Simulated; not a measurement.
# Si4Ca12, a composed functional: a self-consistent calculation at fixed positions

Program: an electronic-structure code (development build), plane waves with its own PAW datasets. The cell is a known structure type with other elements put in, at an estimated volume. It was generated, and needn't be a real material.

## Input

Lengths are in Å, energies in eV and positions fractional. Keys for the starting density, mixing and convergence are left out.

```yaml
crystal:
  lattice:
    - [5.948708, 0.0, 0.0]
    - [0.0, 7.05127, 0.0]
    - [0.0, 0.0, 7.032377]
  atoms:
    - { symbol: Si, position: [0.43, 0.89, 0.25] }
    - { symbol: Si, position: [0.57, 0.11, 0.75] }
    - { symbol: Si, position: [0.93, 0.61, 0.75] }
    - { symbol: Si, position: [0.07, 0.39, 0.25] }
    - { symbol: Ca, position: [0.866, 0.028, 0.25] }
    - { symbol: Ca, position: [0.134, 0.972, 0.75] }
    - { symbol: Ca, position: [0.366, 0.472, 0.75] }
    - { symbol: Ca, position: [0.634, 0.528, 0.25] }
    - { symbol: Ca, position: [0.347, 0.178, 0.061] }
    - { symbol: Ca, position: [0.653, 0.822, 0.561] }
    - { symbol: Ca, position: [0.847, 0.322, 0.939] }
    - { symbol: Ca, position: [0.153, 0.678, 0.439] }
    - { symbol: Ca, position: [0.653, 0.822, 0.939] }
    - { symbol: Ca, position: [0.347, 0.178, 0.439] }
    - { symbol: Ca, position: [0.153, 0.678, 0.061] }
    - { symbol: Ca, position: [0.847, 0.322, 0.561] }
kpoints:
  mp_grid: { grid: [3, 3, 3], shift: [0.0, 0.5, 0.0] }
magnetization:
  spin_polarized: false
scf:
  occupations: { method: fermi_dirac, width: 0.0216 }
  lower_state_search: "off"
hamiltonian:
  pseudopotentials: { kind: paw }
  xc: { exchange: pbe, correlation: lda }
basis:
  ecutwfc: 420
```

## Result

- Free energy: -24637.9433 eV per cell, -1539.8715 eV per atom (its zero depends on the PAW datasets)
- Energy extrapolated to zero smearing: -24637.9250 eV per cell
- Valence electrons: 136
- k-points at the start of the run: 8
- Spin: not polarised

Electrons near each atom are the smooth valence density's integral over a sphere (radii in Å: Si 1.40, Ca 1.40). The spheres may overlap, only waves up to 11 Å⁻¹ are summed, and the values aren't ionic charges.

| Atom | Electrons |
|---|---|
| Si 1 | 3.95 |
| Si 2 | 3.95 |
| Si 3 | 3.95 |
| Si 4 | 3.95 |
| Ca 5 | 8.79 |
| Ca 6 | 8.79 |
| Ca 7 | 8.79 |
| Ca 8 | 8.79 |
| Ca 9 | 9.06 |
| Ca 10 | 9.06 |
| Ca 11 | 9.06 |
| Ca 12 | 9.06 |
| Ca 13 | 9.06 |
| Ca 14 | 9.06 |
| Ca 15 | 9.06 |
| Ca 16 | 9.06 |

Long-wave Fourier components of the smooth valence density, as its integral over the cell times exp(-iG·r), in electrons:

| h k l | d, Å | Re | Im |
|---|---|---|---|
| 1 1 0 | 4.547 | -2.64 | 0.00 |
| 1 -1 0 | 4.547 | -2.64 | 0.00 |
| 1 0 1 | 4.542 | -0.53 | 0.00 |
| 1 0 -1 | 4.542 | 0.53 | 0.00 |
| 1 1 1 | 3.818 | 2.49 | 0.00 |
| 1 1 -1 | 3.818 | -2.49 | 0.00 |
| 1 -1 1 | 3.818 | -2.49 | 0.00 |
| 1 -1 -1 | 3.818 | 2.49 | 0.00 |
| 0 2 0 | 3.526 | -6.44 | 0.00 |
| 0 0 2 | 3.516 | 4.08 | 0.00 |
| 0 2 1 | 3.152 | -16.5 | 0.00 |
| 0 2 -1 | 3.152 | 16.5 | 0.00 |
| 1 2 0 | 3.033 | -21.5 | 0.00 |
| 1 -2 0 | 3.033 | 21.5 | 0.00 |

This state isn't known to be the ground state.
